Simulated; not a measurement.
# Ni2H, PBEsol: a self-consistent calculation at fixed positions

Program: an electronic-structure code (development build), plane waves with its own PAW datasets. The cell is strained, with displaced atoms. It was generated, and needn't be a real material.

## Input

Lengths are in Å, energies in eV and positions fractional. Keys for the starting density, mixing and convergence are left out.

```yaml
crystal:
  lattice:
    - [2.548857, 0.067671, -0.078447]
    - [-1.215824, 2.300818, 0.049543]
    - [-0.127866, 0.019423, 4.288503]
  atoms:
    - { symbol: Ni, position: [0.304782, 0.642371, 0.267015] }
    - { symbol: Ni, position: [0.649457, 0.330237, 0.775362] }
    - { symbol: H, position: [0.933232, 0.952199, 0.008717] }
kpoints:
  mp_grid: { grid: [8, 8, 4], shift: [0.5, 0.0, 0.5] }
magnetization:
  spin_polarized: false
scf:
  occupations: { method: fermi_dirac }
  lower_state_search: "off"
hamiltonian:
  pseudopotentials: { kind: paw }
  xc: pbesol
basis:
  ecutwfc: 420
```

## Result

- Free energy: -11625.5523 eV per cell, -3875.1841 eV per atom (its zero depends on the PAW datasets)
- Energy extrapolated to zero smearing: -11625.4893 eV per cell
- Valence electrons: 37
- k-points at the start of the run: 128
- Spin: not polarised

Electrons near each atom are the smooth valence density's integral over a sphere (radii in Å: Ni 1.38, H 0.66). The spheres may overlap, only waves up to 11 Å⁻¹ are summed, and the values aren't ionic charges.

| Atom | Electrons |
|---|---|
| Ni 1 | 17.84 |
| Ni 2 | 17.91 |
| H 3 | 0.70 |

Long-wave Fourier components of the smooth valence density, as its integral over the cell times exp(-iG·r), in electrons:

| h k l | d, Å | Re | Im |
|---|---|---|---|
| 0 0 1 | 4.282 | 1.56 | -0.15 |
| 0 1 0 | 2.332 | -12.6 | -0.98 |
| 1 0 0 | 2.283 | -10.3 | -1.35 |
| 1 -1 0 | 2.185 | -10.2 | -0.56 |
| 0 0 2 | 2.141 | -20.8 | 5.76 |
| 0 1 1 | 2.058 | 17.8 | -0.72 |
| 1 0 -1 | 2.057 | 18.3 | 5.27 |
| 0 1 -1 | 2.038 | -17.2 | -3.76 |
| 1 -1 -1 | 1.994 | -17.9 | -3.47 |
| 1 0 1 | 1.975 | -18.2 | -0.04 |
| 1 -1 1 | 1.903 | 17.7 | -1.28 |
| 1 0 -2 | 1.602 | 8.22 | 3.61 |
| 0 1 2 | 1.586 | 10.1 | -1.75 |
| 1 -1 -2 | 1.575 | 6.94 | 2.30 |

This state isn't known to be the ground state.
